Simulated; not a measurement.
# Cu2Al2O4, PBE: a self-consistent calculation at fixed positions

Program: an electronic-structure code (development build), plane waves with its own PAW datasets. The cell matches entry 1531583 of the Crystallography Open Database, at 1.035 times its volume per atom.

## Input

Lengths are in Å, energies in eV and positions fractional. Keys for the starting density, mixing and convergence are left out.

```yaml
crystal:
  lattice:
    - [2.85115325, 0.0, 0.0]
    - [-1.42557662, 2.46917558, 0.0]
    - [0.0, 0.0, 11.40127535]
  atoms:
    - { symbol: Cu, position: [0.3333, 0.6667, 0.25] }
    - { symbol: Cu, position: [0.6666, 0.3333, 0.75] }
    - { symbol: Al, position: [0.0, 0.0, 0.0] }
    - { symbol: Al, position: [0.0, 0.0, 0.5] }
    - { symbol: O, position: [0.3333, 0.6667, 0.0843] }
    - { symbol: O, position: [0.6666, 0.3333, 0.5843] }
    - { symbol: O, position: [0.3333, 0.6667, 0.4157] }
    - { symbol: O, position: [0.6667, 0.3334, 0.9157] }
kpoints:
  mp_grid: { grid: [7, 7, 2], shift: [0.0, 0.0, 0.5] }
magnetization:
  spin_polarized: true
scf:
  occupations: { method: fermi_dirac, width: 0.0278 }
hamiltonian:
  pseudopotentials: { kind: paw }
  xc: pbe
basis:
  ecutwfc: 420
```

## Result

- Free energy: -16601.5405 eV per cell, -2075.1926 eV per atom (its zero depends on the PAW datasets)
- Energy extrapolated to zero smearing: -16601.5405 eV per cell
- Valence electrons: 68
- k-points at the start of the run: 49
- Spin: collinear, with every site's spin moment under 0.01 μB

Electrons near each atom are the smooth valence density's integral over a sphere (radii in Å: Cu 1.40, Al 1.40, O 0.95). The spheres may overlap, only waves up to 11 Å⁻¹ are summed, and the values aren't ionic charges.

| Atom | Electrons |
|---|---|
| Cu 1 | 18.82 |
| Cu 2 | 18.82 |
| Al 3 | 3.94 |
| Al 4 | 3.93 |
| O 5 | 5.86 |
| O 6 | 5.86 |
| O 7 | 5.86 |
| O 8 | 5.86 |

Long-wave Fourier components of the smooth valence density, as its integral over the cell times exp(-iG·r), in electrons:

| h k l | d, Å | Re | Im |
|---|---|---|---|
| 0 0 2 | 5.701 | -20.3 | 0.00 |
| 0 0 4 | 2.850 | 20.2 | 0.00 |
| 0 1 0 | 2.469 | -20.6 | 0.00 |
| 1 0 0 | 2.469 | -20.6 | -0.01 |
| 1 -1 0 | 2.469 | -20.6 | -0.01 |
| 0 1 1 | 2.413 | 29.1 | 0.00 |
| 0 1 -1 | 2.413 | -29.1 | 0.00 |
| 1 0 1 | 2.413 | -29.0 | -0.01 |
| 1 0 -1 | 2.413 | 29.1 | 0.01 |
| 1 -1 1 | 2.413 | 29.0 | 0.01 |
| 1 -1 -1 | 2.413 | -29.0 | -0.01 |
| 0 1 2 | 2.266 | 8.99 | 0.00 |
| 0 1 -2 | 2.266 | 8.99 | 0.00 |
| 1 0 2 | 2.266 | 8.99 | 0.01 |

This state isn't known to be the ground state.
